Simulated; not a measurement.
# NaOCNCr, HSE06: a self-consistent calculation at fixed positions

Program: an electronic-structure code (development build), plane waves with its own PAW datasets. The cell is a crystal's, with a point defect. It was generated, and needn't be a real material.

## Input

Lengths are in Å, energies in eV and positions fractional. Keys for the starting density, mixing and convergence are left out.

```yaml
crystal:
  lattice:
    - [1.264725, -3.64369, -0.045211]
    - [-0.012057, 1.997599, -3.299799]
    - [4.663503, 3.668923, 0.082581]
  atoms:
    - { symbol: Na, position: [0.482039, 0.490556, 0.490768] }
    - { symbol: O, position: [0.924917, 0.090939, 0.750026] }
    - { symbol: C, position: [0.99534, 0.993897, 0.982866] }
    - { symbol: "N", position: [0.088357, 0.96151, 0.216114] }
    - { symbol: Cr, position: [0.709825, 0.366641, 0.058176], spin: 3.0 }
kpoints:
  mp_grid: { grid: [3, 3, 2], shift: [0, 0, 0] }
magnetization:
  spin_polarized: true
scf:
  occupations: { method: fermi_dirac }
hamiltonian:
  pseudopotentials: { kind: paw }
  xc: hse06
basis:
  ecutwfc: 420
```

## Result

The hybrid ran on the mesh above. Its free energy and density were then corrected to a 5×5×3 mesh, by adding the change that a PBE run showed between the two meshes.

- Free energy: -6062.5179 eV per cell, -1212.5036 eV per atom (its zero depends on the PAW datasets)
- Valence electrons: 38
- k-points at the start of the run: 10
- Spin: collinear
- Total spin moment of the cell: about 4.4 μB

Electrons near each atom are the smooth valence density's integral over a sphere (radii in Å: Na 1.40, O 0.95, C 1.06, N 1.02, Cr 1.40). The spheres may overlap, only waves up to 11 Å⁻¹ are summed, and the values aren't ionic charges. The spin moments are the program's own, from other spheres that don't overlap.

| Atom | Electrons | Spin moment, μB |
|---|---|---|
| Na 1 | 8.23 | 0.00 |
| O 2 | 5.88 | 0.01 |
| C 3 | 5.12 | -0.09 |
| N 4 | 5.16 | -0.01 |
| Cr 5 | 13.24 | 3.41 |

Long-wave Fourier components of the smooth valence density, as its integral over the cell times exp(-iG·r), in electrons:

| h k l | d, Å | Re | Im |
|---|---|---|---|
| 0 0 1 | 5.518 | 7.65 | -3.39 |
| 0 1 0 | 3.328 | -3.78 | -9.36 |
| 1 0 0 | 3.304 | 0.37 | 9.22 |
| 1 -1 -1 | 3.250 | 0.41 | -10.4 |
| 1 0 -1 | 3.149 | 7.92 | 6.72 |
| 0 1 1 | 3.108 | 4.17 | -2.50 |
| 1 -1 0 | 3.086 | 8.30 | -6.39 |
| 0 0 2 | 2.759 | 7.88 | -6.22 |
| 0 1 -1 | 2.647 | 2.71 | -8.50 |
| 1 0 1 | 2.599 | 6.07 | 10.7 |
| 1 -1 -2 | 2.582 | 6.16 | -9.99 |
| 1 0 -2 | 2.385 | -16.0 | 4.86 |
| 1 -1 1 | 2.350 | -15.5 | -5.63 |
| 0 1 2 | 2.341 | -17.4 | -1.09 |

This state isn't known to be the ground state. A hybrid can settle in a wrong state on a partly filled d or f shell, so these values are doubtful.
